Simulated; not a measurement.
# Cu2Sc2O4, PBE +U: a self-consistent calculation at fixed positions

Program: an electronic-structure code (development build), plane waves with its own PAW datasets. The cell matches entry 4000163 of the Crystallography Open Database, at 0.981 times its volume per atom.

## Input

Lengths are in Å, energies in eV and positions fractional. Keys for the starting density, mixing and convergence are left out.

```yaml
crystal:
  lattice:
    - [3.19878088, 0.0, 0.0]
    - [-1.59939044, 2.77022633, 0.0]
    - [0.0, 0.0, 11.33272148]
  atoms:
    - { symbol: Cu, position: [0.3333, 0.6667, 0.25] }
    - { symbol: Cu, position: [0.6666, 0.3333, 0.75] }
    - { symbol: Sc, position: [0.0, 0.0, 0.0] }
    - { symbol: Sc, position: [0.0, 0.0, 0.5] }
    - { symbol: O, position: [0.3333, 0.6667, 0.08955] }
    - { symbol: O, position: [0.6666, 0.3333, 0.58955] }
    - { symbol: O, position: [0.3333, 0.6667, 0.41045] }
    - { symbol: O, position: [0.6667, 0.3334, 0.91045] }
kpoints:
  mp_grid: { grid: [6, 6, 2], shift: [0.0, 0.0, 0.5] }
magnetization:
  spin_polarized: false
scf:
  occupations: { method: fermi_dirac, width: 0.0948 }
hamiltonian:
  pseudopotentials: { kind: paw }
  xc: pbe
  hubbard:
    projectors: all-electron-ortho-atomic
    sites: [{ species: Cu, l: d, u_eff: 2.86 }]
basis:
  ecutwfc: 420
```

## Result

- Free energy: -19799.8950 eV per cell, -2474.9869 eV per atom (its zero depends on the PAW datasets)
- Energy extrapolated to zero smearing: -19799.8950 eV per cell
- Valence electrons: 84
- k-points at the start of the run: 36
- Spin: not polarised

Electrons near each atom are the smooth valence density's integral over a sphere (radii in Å: Cu 1.40, Sc 1.40, O 0.95). The spheres may overlap, only waves up to 11 Å⁻¹ are summed, and the values aren't ionic charges.

| Atom | Electrons |
|---|---|
| Cu 1 | 19.09 |
| Cu 2 | 19.09 |
| Sc 3 | 10.04 |
| Sc 4 | 10.04 |
| O 5 | 5.79 |
| O 6 | 5.79 |
| O 7 | 5.79 |
| O 8 | 5.79 |

Eigenvalues of the Hubbard occupation matrices (for one spin):

- Cu 1 3d: 0.87 0.99 0.99 1.00 1.00
- Cu 2 3d: 0.87 0.99 0.99 1.00 1.00

Long-wave Fourier components of the smooth valence density, as its integral over the cell times exp(-iG·r), in electrons:

| h k l | d, Å | Re | Im |
|---|---|---|---|
| 0 0 2 | 5.666 | -7.15 | 0.00 |
| 0 0 4 | 2.833 | 29.7 | 0.00 |
| 0 1 0 | 2.770 | -10.8 | 0.00 |
| 1 0 0 | 2.770 | -10.8 | -0.01 |
| 1 -1 0 | 2.770 | -10.8 | -0.01 |
| 0 1 1 | 2.691 | 31.6 | 0.00 |
| 0 1 -1 | 2.691 | -31.6 | 0.00 |
| 1 0 1 | 2.691 | -31.6 | -0.01 |
| 1 0 -1 | 2.691 | 31.6 | 0.01 |
| 1 -1 1 | 2.691 | 31.6 | 0.01 |
| 1 -1 -1 | 2.691 | -31.6 | -0.01 |
| 0 1 2 | 2.489 | 20.4 | 0.00 |
| 0 1 -2 | 2.489 | 20.4 | 0.00 |
| 1 0 2 | 2.489 | 20.4 | 0.01 |

This state isn't known to be the ground state.
